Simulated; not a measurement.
# Cl8H2, PBEsol: a self-consistent calculation at fixed positions

Program: an electronic-structure code (development build), plane waves with its own PAW datasets. The cell is a known structure type with other elements put in, at an estimated volume. It was generated, and needn't be a real material.

## Input

Lengths are in Å, energies in eV and positions fractional. Keys for the starting density, mixing and convergence are left out.

```yaml
crystal:
  lattice:
    - [-3.987626, 3.987626, 3.595823]
    - [3.987626, -3.987626, 3.595823]
    - [3.987626, 3.987626, -3.595823]
  atoms:
    - { symbol: Cl, position: [0.361, 0.804, 0.557] }
    - { symbol: Cl, position: [0.804, 0.747, 0.443] }
    - { symbol: Cl, position: [0.747, 0.804, 0.943] }
    - { symbol: Cl, position: [0.804, 0.361, 0.057] }
    - { symbol: Cl, position: [0.639, 0.196, 0.443] }
    - { symbol: Cl, position: [0.196, 0.639, 0.943] }
    - { symbol: Cl, position: [0.253, 0.196, 0.057] }
    - { symbol: Cl, position: [0.196, 0.253, 0.557] }
    - { symbol: H, position: [0.125, 0.875, 0.25] }
    - { symbol: H, position: [0.875, 0.125, 0.75] }
kpoints:
  mp_grid: { grid: [4, 4, 3], shift: [0.0, 0.0, 0.0] }
magnetization:
  spin_polarized: false
scf:
  occupations: { method: fermi_dirac }
  lower_state_search: "off"
hamiltonian:
  pseudopotentials: { kind: paw }
  xc: pbesol
basis:
  ecutwfc: 420
```

## Result

- Free energy: -8508.6061 eV per cell, -850.8606 eV per atom (its zero depends on the PAW datasets)
- Energy extrapolated to zero smearing: -8508.3012 eV per cell
- Valence electrons: 58
- k-points at the start of the run: 17
- Spin: not polarised

Electrons near each atom are the smooth valence density's integral over a sphere (radii in Å: Cl 1.28, H 0.66). The spheres may overlap, only waves up to 11 Å⁻¹ are summed, and the values aren't ionic charges.

| Atom | Electrons |
|---|---|
| Cl 1 | 5.85 |
| Cl 2 | 5.85 |
| Cl 3 | 5.85 |
| Cl 4 | 5.85 |
| Cl 5 | 5.85 |
| Cl 6 | 5.85 |
| Cl 7 | 5.85 |
| Cl 8 | 5.85 |
| H 9 | 0.30 |
| H 10 | 0.30 |

Long-wave Fourier components of the smooth valence density, as its integral over the cell times exp(-iG·r), in electrons:

| h k l | d, Å | Re | Im |
|---|---|---|---|
| 0 1 0 | 5.341 | 1.06 | 0.00 |
| 0 1 -1 | 5.341 | -1.06 | 0.00 |
| 1 0 0 | 5.341 | 1.06 | 0.00 |
| 1 0 -1 | 5.341 | 1.06 | 0.00 |
| 1 -1 1 | 3.988 | -5.48 | 0.00 |
| 1 -1 -1 | 3.988 | 5.48 | 0.00 |
| 2 -1 -1 | 3.195 | -7.86 | 0.00 |
| 0 1 1 | 3.195 | -7.86 | 0.00 |
| 0 1 -2 | 3.195 | 7.86 | 0.00 |
| 1 0 1 | 3.195 | 7.86 | 0.00 |
| 1 0 -2 | 3.195 | 7.86 | 0.00 |
| 1 -2 0 | 3.195 | 7.86 | 0.00 |
| 1 -2 1 | 3.195 | 7.86 | 0.00 |
| 2 -1 0 | 3.195 | 7.86 | 0.00 |

This state isn't known to be the ground state.
